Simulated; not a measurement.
# Pd2Bi4, PBE: a self-consistent calculation at fixed positions

Program: an electronic-structure code (development build), plane waves with its own PAW datasets. The cell is a known structure type with other elements put in, at an estimated volume. It was generated, and needn't be a real material.

## Input

Lengths are in Å, energies in eV and positions fractional. Keys for the starting density, mixing and convergence are left out.

```yaml
crystal:
  lattice:
    - [-3.460817, 3.460817, 2.963763]
    - [3.460817, -3.460817, 2.963763]
    - [3.460817, 3.460817, -2.963763]
  atoms:
    - { symbol: Pd, position: [0.25, 0.25, 0.0] }
    - { symbol: Pd, position: [0.75, 0.75, 0.0] }
    - { symbol: Bi, position: [0.6656, 0.1656, 0.8312] }
    - { symbol: Bi, position: [0.1656, 0.3344, 0.5] }
    - { symbol: Bi, position: [0.3344, 0.8344, 0.1688] }
    - { symbol: Bi, position: [0.8344, 0.6656, 0.5] }
kpoints:
  mp_grid: { grid: [4, 4, 4], shift: [0.0, 0.0, 0.0] }
magnetization:
  spin_polarized: false
scf:
  occupations: { method: cold, width: 0.2925 }
  lower_state_search: "off"
hamiltonian:
  pseudopotentials: { kind: paw }
  xc: pbe
basis:
  ecutwfc: 420
```

## Result

- Free energy: -63533.0606 eV per cell, -10588.8434 eV per atom (its zero depends on the PAW datasets)
- Energy extrapolated to zero smearing: -63533.0649 eV per cell
- Valence electrons: 96
- k-points at the start of the run: 13
- Spin: not polarised

Electrons near each atom are the smooth valence density's integral over a sphere (radii in Å: Pd 1.40, Bi 1.40). The spheres may overlap, only waves up to 11 Å⁻¹ are summed, and the values aren't ionic charges.

| Atom | Electrons |
|---|---|
| Pd 1 | 17.29 |
| Pd 2 | 17.29 |
| Bi 3 | 12.81 |
| Bi 4 | 12.81 |
| Bi 5 | 12.81 |
| Bi 6 | 12.81 |

Long-wave Fourier components of the smooth valence density, as its integral over the cell times exp(-iG·r), in electrons:

| h k l | d, Å | Re | Im |
|---|---|---|---|
| 0 0 1 | 4.894 | 18.6 | 0.00 |
| 1 -1 0 | 4.894 | 18.6 | 0.00 |
| 1 -1 1 | 3.461 | 8.18 | 0.00 |
| 1 -1 -1 | 3.461 | 8.18 | 0.00 |
| 1 1 -1 | 2.964 | 7.97 | 0.00 |
| 2 -1 -1 | 2.744 | -21.4 | 0.00 |
| 0 1 1 | 2.744 | 21.4 | 0.00 |
| 0 1 -2 | 2.744 | -21.4 | 0.00 |
| 1 0 1 | 2.744 | -21.4 | 0.00 |
| 1 0 -2 | 2.744 | 21.4 | 0.00 |
| 1 -2 0 | 2.744 | -21.4 | 0.00 |
| 1 -2 1 | 2.744 | 21.4 | 0.00 |
| 2 -1 0 | 2.744 | 21.4 | 0.00 |
| 0 2 -1 | 2.535 | -26.6 | 0.00 |

This state isn't known to be the ground state.
